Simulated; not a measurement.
# Ce4Hg8, PBE: a self-consistent calculation at fixed positions

Program: an electronic-structure code (development build), plane waves with its own PAW datasets. The cell is strained, with displaced atoms. It was generated, and needn't be a real material.

## Input

Lengths are in Å, energies in eV and positions fractional. Keys for the starting density, mixing and convergence are left out.

```yaml
crystal:
  lattice:
    - [7.560351, 4.321237, -0.015737]
    - [-2.566002, 4.400713, 0.008246]
    - [-0.017179, 0.003722, 7.235411]
  atoms:
    - { symbol: Ce, position: [0.063334, 0.946664, 0.984159] }
    - { symbol: Ce, position: [0.963989, 0.963907, 0.498534] }
    - { symbol: Ce, position: [0.470756, 0.578544, 0.010076] }
    - { symbol: Ce, position: [0.519199, 0.509747, 0.497021] }
    - { symbol: Hg, position: [0.129216, 0.469335, 0.285067] }
    - { symbol: Hg, position: [0.192193, 0.573982, 0.781148] }
    - { symbol: Hg, position: [0.594655, 0.009526, 0.226619] }
    - { symbol: Hg, position: [0.719213, 0.974424, 0.736814] }
    - { symbol: Hg, position: [0.343647, 0.009827, 0.186802] }
    - { symbol: Hg, position: [0.32986, 0.954684, 0.730495] }
    - { symbol: Hg, position: [0.833918, 0.467298, 0.281779] }
    - { symbol: Hg, position: [0.811399, 0.480252, 0.764981] }
kpoints:
  mp_grid: { grid: [2, 4, 3], shift: [0.5, 0.0, 0.5] }
magnetization:
  spin_polarized: false
scf:
  occupations: { method: fermi_dirac }
  lower_state_search: "off"
hamiltonian:
  pseudopotentials: { kind: paw }
  xc: pbe
basis:
  ecutwfc: 420
```

## Result

- Free energy: -136806.3786 eV per cell, -11400.5315 eV per atom (its zero depends on the PAW datasets)
- Energy extrapolated to zero smearing: -136805.8278 eV per cell
- Valence electrons: 208
- k-points at the start of the run: 12
- Spin: not polarised

Electrons near each atom are the smooth valence density's integral over a sphere (radii in Å: Ce 1.40, Hg 1.40). The spheres may overlap, only waves up to 11 Å⁻¹ are summed, and the values aren't ionic charges.

| Atom | Electrons |
|---|---|
| Ce 1 | 9.43 |
| Ce 2 | 9.35 |
| Ce 3 | 9.43 |
| Ce 4 | 9.29 |
| Hg 5 | 18.68 |
| Hg 6 | 19.00 |
| Hg 7 | 19.03 |
| Hg 8 | 18.76 |
| Hg 9 | 19.14 |
| Hg 10 | 18.91 |
| Hg 11 | 18.69 |
| Hg 12 | 18.68 |

Long-wave Fourier components of the smooth valence density, as its integral over the cell times exp(-iG·r), in electrons:

| h k l | d, Å | Re | Im |
|---|---|---|---|
| 1 0 0 | 8.708 | -3.34 | -3.07 |
| 0 0 1 | 7.235 | 3.61 | 1.87 |
| 1 0 -1 | 5.575 | -4.49 | -18.9 |
| 1 0 1 | 5.555 | -10.4 | -8.37 |
| 0 1 0 | 5.094 | 1.91 | 13.2 |
| 1 -1 0 | 4.413 | -46.1 | -3.25 |
| 1 1 0 | 4.380 | -23.3 | -9.82 |
| 2 0 0 | 4.354 | -29.6 | 4.59 |
| 0 1 1 | 4.172 | -11.5 | 7.31 |
| 0 1 -1 | 4.159 | 27.3 | 2.42 |
| 1 -1 -1 | 3.776 | -2.05 | -11.5 |
| 1 -1 1 | 3.760 | -9.09 | 4.58 |
| 1 1 1 | 3.749 | -7.47 | 21.2 |
| 1 1 -1 | 3.746 | 6.70 | -29.4 |

This state isn't known to be the ground state.
